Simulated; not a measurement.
# NClSr2, r2SCAN: a self-consistent calculation at fixed positions

Program: an electronic-structure code (development build), plane waves with its own PAW datasets. The cell matches entry 1528370 of the Crystallography Open Database, at 0.976 times its volume per atom.

## Input

Lengths are in Å, energies in eV and positions fractional. Keys for the starting density, mixing and convergence are left out.

```yaml
crystal:
  lattice:
    - [1.928373, 3.340034, 0.0]
    - [-1.928373, 3.340034, 0.0]
    - [0.0, -2.226689, 6.908839]
  atoms:
    - { symbol: "N", position: [0.5, 0.5, 0.5] }
    - { symbol: Cl, position: [0.0, 0.0, 0.0] }
    - { symbol: Sr, position: [0.2308, 0.2308, 0.6924] }
    - { symbol: Sr, position: [0.7692, 0.7692, 0.3076] }
kpoints:
  mp_grid: { grid: [6, 6, 3], shift: [0.5, 0.5, 0.5] }
magnetization:
  spin_polarized: false
scf:
  occupations: { method: fermi_dirac, width: 0.0848 }
  lower_state_search: "off"
hamiltonian:
  pseudopotentials: { kind: paw }
  xc: r2scan
basis:
  ecutwfc: 500
```

## Result

- Free energy: -8585.2745 eV per cell, -2146.3186 eV per atom (its zero depends on the PAW datasets)
- Energy extrapolated to zero smearing: -8585.2745 eV per cell
- Valence electrons: 32
- k-points at the start of the run: 33
- Spin: not polarised

Electrons near each atom are the smooth valence density's integral over a sphere (radii in Å: N 1.02, Cl 1.28, Sr 1.40). The spheres may overlap, only waves up to 11 Å⁻¹ are summed, and the values aren't ionic charges.

| Atom | Electrons |
|---|---|
| N 1 | 4.75 |
| Cl 2 | 6.28 |
| Sr 3 | 8.14 |
| Sr 4 | 8.14 |

Long-wave Fourier components of the smooth valence density, as its integral over the cell times exp(-iG·r), in electrons:

| h k l | d, Å | Re | Im |
|---|---|---|---|
| 0 0 1 | 6.909 | -4.71 | 0.00 |
| 0 0 2 | 3.454 | 0.13 | 0.00 |
| 0 1 0 | 3.297 | 1.31 | 0.00 |
| 1 0 0 | 3.297 | 1.31 | 0.00 |
| 1 1 -1 | 3.297 | 1.31 | 0.00 |
| 0 1 -1 | 3.179 | -2.07 | 0.00 |
| 1 0 -1 | 3.179 | -2.07 | 0.00 |
| 1 1 0 | 3.179 | -2.07 | 0.00 |
| 0 1 1 | 2.807 | 14.3 | 0.00 |
| 1 0 1 | 2.807 | 14.3 | 0.00 |
| 1 1 -2 | 2.807 | 14.3 | 0.00 |
| 0 1 -2 | 2.601 | 4.10 | 0.00 |
| 1 0 -2 | 2.601 | 4.10 | 0.00 |
| 1 1 1 | 2.601 | 4.10 | 0.00 |

This state isn't known to be the ground state.
